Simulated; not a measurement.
# O5V4, a composed functional: a self-consistent calculation at fixed positions

Program: an electronic-structure code (development build), plane waves with its own PAW datasets. The cell is a crystal's, with a point defect. It was generated, and needn't be a real material.

## Input

Lengths are in Å, energies in eV and positions fractional. Keys for the starting density, mixing and convergence are left out.

```yaml
crystal:
  lattice:
    - [3.265054, 2.481566, 2.713041]
    - [3.266285, -2.479051, 2.709279]
    - [3.919003, 2.477262, -2.718079]
  atoms:
    - { symbol: O, position: [0.809578, 0.934568, 0.76795] }
    - { symbol: O, position: [0.49932, 0.56026, 0.75551] }
    - { symbol: O, position: [0.211046, 0.23721, 0.725609] }
    - { symbol: O, position: [0.499178, 0.460199, 0.244232] }
    - { symbol: O, position: [0.813628, 0.747602, 0.246117] }
    - { symbol: V, position: [0.307311, 0.336704, 0.046715] }
    - { symbol: V, position: [0.709349, 0.148385, 0.45414] }
    - { symbol: V, position: [0.687343, 0.668408, 0.957509] }
    - { symbol: V, position: [0.303789, 0.847173, 0.544187] }
kpoints:
  mp_grid: { grid: [5, 5, 4], shift: [0.0, 0.0, 0.0] }
magnetization:
  spin_polarized: false
scf:
  occupations: { method: cold, width: 0.0476 }
  lower_state_search: "off"
hamiltonian:
  pseudopotentials: { kind: paw }
  xc: { exchange: r2scan, correlation: pbe }
basis:
  ecutwfc: 500
```

## Result

- Free energy: -14515.5471 eV per cell, -1612.8386 eV per atom (its zero depends on the PAW datasets)
- Energy extrapolated to zero smearing: -14515.5484 eV per cell
- Valence electrons: 82
- k-points at the start of the run: 51
- Spin: not polarised

Electrons near each atom are the smooth valence density's integral over a sphere (radii in Å: O 0.95, V 1.40). The spheres may overlap, only waves up to 11 Å⁻¹ are summed, and the values aren't ionic charges.

| Atom | Electrons |
|---|---|
| O 1 | 5.85 |
| O 2 | 5.83 |
| O 3 | 5.82 |
| O 4 | 5.84 |
| O 5 | 5.84 |
| V 6 | 12.66 |
| V 7 | 12.59 |
| V 8 | 13.02 |
| V 9 | 12.97 |

Long-wave Fourier components of the smooth valence density, as its integral over the cell times exp(-iG·r), in electrons:

| h k l | d, Å | Re | Im |
|---|---|---|---|
| 0 0 1 | 4.596 | 0.32 | 4.74 |
| 1 1 0 | 4.089 | -0.32 | 4.39 |
| 0 1 0 | 4.073 | -2.95 | 2.98 |
| 1 0 1 | 4.072 | 3.20 | 2.04 |
| 1 0 0 | 3.665 | -17.3 | 4.30 |
| 0 1 -1 | 3.660 | -15.5 | -3.96 |
| 1 1 1 | 3.566 | -11.3 | 0.66 |
| 1 1 -1 | 2.715 | -25.1 | 1.27 |
| 0 1 1 | 2.667 | -18.6 | 5.22 |
| 1 0 2 | 2.664 | -21.2 | -3.15 |
| 1 -1 1 | 2.480 | 20.9 | 2.55 |
| 2 1 1 | 2.458 | 18.1 | -3.92 |
| 1 2 0 | 2.457 | 17.2 | 3.64 |
| 1 0 -1 | 2.336 | -4.81 | 0.10 |

This state isn't known to be the ground state.
